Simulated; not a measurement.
# Lu2Si2F8, PBEsol: a self-consistent calculation at fixed positions

Program: an electronic-structure code (development build), plane waves with its own PAW datasets. The cell is a known structure type with other elements put in, at an estimated volume. It was generated, and needn't be a real material.

## Input

Lengths are in Å, energies in eV and positions fractional. Keys for the starting density, mixing and convergence are left out.

```yaml
crystal:
  lattice:
    - [-3.526443, 3.526443, 3.199526]
    - [3.526443, -3.526443, 3.199526]
    - [3.526443, 3.526443, -3.199526]
  atoms:
    - { symbol: Lu, position: [0.875, 0.125, 0.75] }
    - { symbol: Lu, position: [0.125, 0.875, 0.25] }
    - { symbol: Si, position: [0.375, 0.625, 0.75] }
    - { symbol: Si, position: [0.625, 0.375, 0.25] }
    - { symbol: F, position: [0.2603, 0.1948, 0.0655] }
    - { symbol: F, position: [0.1948, 0.6293, 0.9345] }
    - { symbol: F, position: [0.6293, 0.1948, 0.4345] }
    - { symbol: F, position: [0.1948, 0.2603, 0.5655] }
    - { symbol: F, position: [0.7397, 0.8052, 0.9345] }
    - { symbol: F, position: [0.8052, 0.7397, 0.4345] }
    - { symbol: F, position: [0.3707, 0.8052, 0.5655] }
    - { symbol: F, position: [0.8052, 0.3707, 0.0655] }
kpoints:
  mp_grid: { grid: [4, 4, 4], shift: [0.0, 0.0, 0.0] }
magnetization:
  spin_polarized: false
scf:
  occupations: { method: methfessel_paxton, width: 0.0321 }
  lower_state_search: "off"
hamiltonian:
  pseudopotentials: { kind: paw }
  xc: pbesol
total_charge: -1
basis:
  ecutwfc: 420
```

## Result

- Free energy: -36857.9737 eV per cell, -3071.4978 eV per atom (its zero depends on the PAW datasets)
- Energy extrapolated to zero smearing: -36857.9732 eV per cell
- Valence electrons: 115
- k-points at the start of the run: 13
- Spin: not polarised

Electrons near each atom are the smooth valence density's integral over a sphere (radii in Å: Lu 1.40, Si 1.40, F 0.96). The spheres may overlap, only waves up to 11 Å⁻¹ are summed, and the values aren't ionic charges.

| Atom | Electrons |
|---|---|
| Lu 1 | 23.03 |
| Lu 2 | 23.03 |
| Si 3 | 5.67 |
| Si 4 | 5.67 |
| F 5 | 6.80 |
| F 6 | 6.80 |
| F 7 | 6.80 |
| F 8 | 6.80 |
| F 9 | 6.80 |
| F 10 | 6.80 |
| F 11 | 6.80 |
| F 12 | 6.80 |

Long-wave Fourier components of the smooth valence density, as its integral over the cell times exp(-iG·r), in electrons:

| h k l | d, Å | Re | Im |
|---|---|---|---|
| 0 1 0 | 4.739 | 25.2 | 0.00 |
| 0 1 -1 | 4.739 | -25.2 | 0.00 |
| 1 0 0 | 4.739 | 25.2 | 0.00 |
| 1 0 -1 | 4.739 | 25.2 | 0.00 |
| 1 -1 1 | 3.526 | -47.5 | 0.00 |
| 1 -1 -1 | 3.526 | 47.5 | 0.00 |
| 2 -1 0 | 2.829 | -9.78 | 0.00 |
| 2 -1 -1 | 2.829 | 9.78 | 0.00 |
| 0 1 1 | 2.829 | 9.78 | 0.00 |
| 0 1 -2 | 2.829 | -9.78 | 0.00 |
| 1 0 1 | 2.829 | -9.78 | 0.00 |
| 1 0 -2 | 2.829 | -9.78 | 0.00 |
| 1 -2 0 | 2.829 | -9.78 | 0.00 |
| 1 -2 1 | 2.829 | -9.78 | 0.00 |

This state isn't known to be the ground state.
